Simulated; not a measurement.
# Tb2Ge2O5V2, r2SCAN: a self-consistent calculation at fixed positions

Program: an electronic-structure code (development build), plane waves with its own PAW datasets. The cell is a known structure type with other elements put in, at an estimated volume. It was generated, and needn't be a real material.

## Input

Lengths are in Å, energies in eV and positions fractional. Keys for the starting density, mixing and convergence are left out.

```yaml
crystal:
  lattice:
    - [0.0, 3.73327531, 0.0]
    - [3.73327531, 0.0, 0.0]
    - [1.86663715, 1.86663715, -11.27134152]
  atoms:
    - { symbol: Tb, position: [0.1665, 0.1665, 0.667] }
    - { symbol: Tb, position: [0.8335, 0.8335, 0.333] }
    - { symbol: Ge, position: [0.7046, 0.7046, 0.5908] }
    - { symbol: Ge, position: [0.2954, 0.2954, 0.4092] }
    - { symbol: O, position: [0.0981, 0.5981, 0.8038] }
    - { symbol: O, position: [0.5981, 0.0981, 0.8038] }
    - { symbol: O, position: [0.9019, 0.4019, 0.1962] }
    - { symbol: O, position: [0.4019, 0.9019, 0.1962] }
    - { symbol: V, position: [0.57884, 0.57884, 0.84232] }
    - { symbol: V, position: [0.42116, 0.42116, 0.15768] }
    - { symbol: O, position: [0.5, 0.5, 0.0] }
kpoints:
  mp_grid: { grid: [5, 5, 2], shift: [0.5, 0.5, 0.0] }
magnetization:
  spin_polarized: false
scf:
  occupations: { method: methfessel_paxton, width: 0.0148 }
hamiltonian:
  pseudopotentials: { kind: paw }
  xc: r2scan
basis:
  ecutwfc: 500
```

## Result

- Free energy: -37193.1052 eV per cell, -3381.1914 eV per atom (its zero depends on the PAW datasets)
- Energy extrapolated to zero smearing: -37193.1050 eV per cell
- Valence electrons: 122
- k-points at the start of the run: 18
- Spin: not polarised

Electrons near each atom are the smooth valence density's integral over a sphere (radii in Å: Tb 1.40, Ge 1.40, O 0.95, V 1.40). The spheres may overlap, only waves up to 11 Å⁻¹ are summed, and the values aren't ionic charges.

| Atom | Electrons |
|---|---|
| Tb 1 | 17.04 |
| Tb 2 | 17.04 |
| Ge 3 | 13.13 |
| Ge 4 | 13.13 |
| O 5 | 5.77 |
| O 6 | 5.77 |
| O 7 | 5.77 |
| O 8 | 5.77 |
| V 9 | 13.42 |
| V 10 | 13.42 |
| O 11 | 5.75 |

Long-wave Fourier components of the smooth valence density, as its integral over the cell times exp(-iG·r), in electrons:

| h k l | d, Å | Re | Im |
|---|---|---|---|
| 0 0 1 | 11.271 | -13.6 | 0.00 |
| 0 0 2 | 5.636 | -26.3 | 0.00 |
| 0 0 3 | 3.757 | -0.51 | 0.00 |
| 0 1 0 | 3.683 | -14.0 | 0.00 |
| 0 1 1 | 3.683 | -14.0 | 0.00 |
| 1 0 0 | 3.683 | -14.0 | 0.00 |
| 1 0 1 | 3.683 | -14.0 | 0.00 |
| 0 1 2 | 3.343 | -15.7 | 0.00 |
| 0 1 -1 | 3.343 | -15.7 | 0.00 |
| 1 0 2 | 3.343 | -15.7 | 0.00 |
| 1 0 -1 | 3.343 | -15.7 | 0.00 |
| 0 1 3 | 2.875 | 0.59 | 0.00 |
| 0 1 -2 | 2.875 | 0.54 | 0.00 |
| 1 0 3 | 2.875 | 0.59 | 0.00 |

This state isn't known to be the ground state.
